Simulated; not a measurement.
# Ge4As2S4, r2SCAN: a self-consistent calculation at fixed positions

Program: an electronic-structure code (development build), plane waves with its own PAW datasets. The cell is a known structure type with other elements put in, then strained and with its atoms displaced. It was generated, and needn't be a real material.

## Input

Lengths are in Å, energies in eV and positions fractional. Keys for the starting density, mixing and convergence are left out.

```yaml
crystal:
  lattice:
    - [0.045648, 3.708735, -0.028481]
    - [5.016365, -1.792392, 0.036411]
    - [-0.067986, 1.935092, -10.33814]
  atoms:
    - { symbol: Ge, position: [0.912825, 0.69706, 0.783297] }
    - { symbol: Ge, position: [0.1212, 0.245689, 0.166826] }
    - { symbol: Ge, position: [0.823804, 0.227806, 0.59956] }
    - { symbol: Ge, position: [0.169942, 0.743915, 0.385484] }
    - { symbol: As, position: [0.416986, 0.787279, 0.966908] }
    - { symbol: As, position: [0.552788, 0.209733, 0.020126] }
    - { symbol: S, position: [0.227292, 0.20348, 0.777003] }
    - { symbol: S, position: [0.870432, 0.837747, 0.227642] }
    - { symbol: S, position: [0.600869, 0.773172, 0.560872] }
    - { symbol: S, position: [0.432517, 0.241645, 0.40331] }
kpoints:
  mp_grid: { grid: [5, 4, 2], shift: [0.0, 0.0, 0.5] }
magnetization:
  spin_polarized: false
scf:
  occupations: { method: fermi_dirac }
  lower_state_search: "off"
hamiltonian:
  pseudopotentials: { kind: paw }
  xc: r2scan
basis:
  ecutwfc: 500
```

## Result

- Free energy: -30560.6943 eV per cell, -3056.0694 eV per atom (its zero depends on the PAW datasets)
- Energy extrapolated to zero smearing: -30560.6063 eV per cell
- Valence electrons: 110
- k-points at the start of the run: 20
- Spin: not polarised

Electrons near each atom are the smooth valence density's integral over a sphere (radii in Å: Ge 1.40, As 1.40, S 1.32). The spheres may overlap, only waves up to 11 Å⁻¹ are summed, and the values aren't ionic charges.

| Atom | Electrons |
|---|---|
| Ge 1 | 12.64 |
| Ge 2 | 13.38 |
| Ge 3 | 12.73 |
| Ge 4 | 12.78 |
| As 5 | 14.12 |
| As 6 | 14.55 |
| S 7 | 5.25 |
| S 8 | 5.48 |
| S 9 | 5.33 |
| S 10 | 5.22 |

Long-wave Fourier components of the smooth valence density, as its integral over the cell times exp(-iG·r), in electrons:

| h k l | d, Å | Re | Im |
|---|---|---|---|
| 0 0 1 | 10.322 | 8.81 | 0.52 |
| 0 0 2 | 5.161 | 8.73 | -1.67 |
| 0 1 0 | 5.038 | 8.19 | -1.06 |
| 0 1 -1 | 4.551 | 10.8 | -0.18 |
| 0 1 1 | 4.503 | -2.82 | -6.96 |
| 0 1 -2 | 3.630 | 39.5 | -1.34 |
| 0 1 2 | 3.581 | -26.8 | -8.07 |
| 1 0 1 | 3.464 | -33.4 | -5.95 |
| 1 0 0 | 3.452 | 3.30 | -3.71 |
| 0 0 3 | 3.441 | 8.01 | -4.81 |
| 1 -1 1 | 3.415 | 7.24 | -5.33 |
| 1 -1 0 | 3.394 | -12.7 | -3.94 |
| 1 0 2 | 3.138 | -16.1 | -4.26 |
| 1 0 -1 | 3.112 | 1.04 | -5.36 |

This state isn't known to be the ground state.
